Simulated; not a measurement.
# Rh2Pb4, PBE: a self-consistent calculation at fixed positions

Program: an electronic-structure code (development build), plane waves with its own PAW datasets. The cell matches entry 1524519 of the Crystallography Open Database, at 0.996 times its volume per atom.

## Input

Lengths are in Å, energies in eV and positions fractional. Keys for the starting density, mixing and convergence are left out.

```yaml
crystal:
  lattice:
    - [-3.33292706, 3.33292706, 2.91194152]
    - [3.33292706, -3.33292706, 2.91194152]
    - [3.33292706, 3.33292706, -2.91194152]
  atoms:
    - { symbol: Rh, position: [0.25, 0.25, 0.0] }
    - { symbol: Rh, position: [0.75, 0.75, 0.0] }
    - { symbol: Pb, position: [0.666, 0.166, 0.832] }
    - { symbol: Pb, position: [0.166, 0.334, 0.5] }
    - { symbol: Pb, position: [0.334, 0.834, 0.168] }
    - { symbol: Pb, position: [0.834, 0.666, 0.5] }
kpoints:
  mp_grid: { grid: [4, 4, 4], shift: [0.0, 0.0, 0.0] }
magnetization:
  spin_polarized: false
scf:
  occupations: { method: fermi_dirac }
  lower_state_search: "off"
hamiltonian:
  pseudopotentials: { kind: paw }
  xc: pbe
basis:
  ecutwfc: 420
```

## Result

- Free energy: -60431.6985 eV per cell, -10071.9497 eV per atom (its zero depends on the PAW datasets)
- Energy extrapolated to zero smearing: -60431.6564 eV per cell
- Valence electrons: 90
- k-points at the start of the run: 13
- Spin: not polarised

Electrons near each atom are the smooth valence density's integral over a sphere (radii in Å: Rh 1.40, Pb 1.40). The spheres may overlap, only waves up to 11 Å⁻¹ are summed, and the values aren't ionic charges.

| Atom | Electrons |
|---|---|
| Rh 1 | 16.26 |
| Rh 2 | 16.26 |
| Pb 3 | 12.10 |
| Pb 4 | 12.10 |
| Pb 5 | 12.10 |
| Pb 6 | 12.10 |

Long-wave Fourier components of the smooth valence density, as its integral over the cell times exp(-iG·r), in electrons:

| h k l | d, Å | Re | Im |
|---|---|---|---|
| 0 0 1 | 4.713 | 17.3 | 0.00 |
| 1 -1 0 | 4.713 | 17.3 | 0.00 |
| 1 -1 1 | 3.333 | 7.05 | 0.00 |
| 1 -1 -1 | 3.333 | 7.05 | 0.00 |
| 1 1 -1 | 2.912 | 8.03 | 0.00 |
| 2 -1 0 | 2.654 | 19.5 | 0.00 |
| 0 1 1 | 2.654 | 19.5 | 0.00 |
| 0 1 -2 | 2.654 | -19.5 | 0.00 |
| 1 0 1 | 2.654 | -19.5 | 0.00 |
| 1 0 -2 | 2.654 | 19.5 | 0.00 |
| 1 -2 0 | 2.654 | -19.5 | 0.00 |
| 1 -2 1 | 2.654 | 19.5 | 0.00 |
| 2 -1 -1 | 2.654 | -19.5 | 0.00 |
| 0 2 -1 | 2.477 | -23.9 | 0.00 |

This state isn't known to be the ground state.
